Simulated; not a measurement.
# EuP, r2SCAN: a self-consistent calculation at fixed positions

Program: an electronic-structure code (development build), plane waves with its own PAW datasets. The cell is a known structure type with other elements put in, at an estimated volume. It was generated, and needn't be a real material.

## Input

Lengths are in Å, energies in eV and positions fractional. Keys for the starting density, mixing and convergence are left out.

```yaml
crystal:
  lattice:
    - [0.0, 2.85056294, 2.85056294]
    - [2.85056294, 0.0, 2.85056294]
    - [2.85056294, 2.85056294, 0.0]
  atoms:
    - { symbol: Eu, position: [0.0, 0.0, 0.0], spin: 6.0 }
    - { symbol: P, position: [0.5, 0.5, 0.5] }
kpoints:
  mp_grid: { grid: [6, 6, 6], shift: [0.0, 0.0, 0.0] }
magnetization:
  spin_polarized: true
scf:
  occupations: { method: fermi_dirac, width: 0.0651 }
hamiltonian:
  pseudopotentials: { kind: paw }
  xc: r2scan
basis:
  ecutwfc: 500
```

## Result

- Free energy: -9541.8513 eV per cell, -4770.9256 eV per atom (its zero depends on the PAW datasets)
- Energy extrapolated to zero smearing: -9541.8264 eV per cell
- Valence electrons: 22
- k-points at the start of the run: 112 (the crystal's symmetry wasn't imposed)
- Spin: collinear
- Total spin moment of the cell: about 6.2 μB

Electrons near each atom are the smooth valence density's integral over a sphere (radii in Å: Eu 1.40, P 1.39). The spheres may overlap, only waves up to 11 Å⁻¹ are summed, and the values aren't ionic charges. The spin moments are the program's own, from other spheres that don't overlap.

| Atom | Electrons | Spin moment, μB |
|---|---|---|
| Eu 1 | 14.81 | 6.38 |
| P 2 | 4.62 | -0.22 |

Long-wave Fourier components of the smooth valence density, as its integral over the cell times exp(-iG·r), in electrons:

| h k l | d, Å | Re | Im |
|---|---|---|---|
| 0 0 1 | 3.292 | 8.19 | 0.00 |
| 0 1 0 | 3.292 | 8.19 | 0.00 |
| 1 0 0 | 3.292 | 8.19 | 0.00 |
| 1 1 1 | 3.292 | 8.19 | 0.00 |
| 0 1 1 | 2.851 | 10.8 | 0.00 |
| 1 0 1 | 2.851 | 10.8 | 0.00 |
| 1 1 0 | 2.851 | 10.8 | 0.00 |
| 0 1 -1 | 2.016 | 6.29 | 0.00 |
| 1 0 -1 | 2.016 | 6.29 | 0.00 |
| 1 1 2 | 2.016 | 6.29 | 0.00 |
| 1 -1 0 | 2.016 | 6.29 | 0.00 |
| 1 2 1 | 2.016 | 6.29 | 0.00 |
| 2 1 1 | 2.016 | 6.29 | 0.00 |
| 0 1 2 | 1.719 | 4.57 | 0.00 |

This state isn't known to be the ground state.
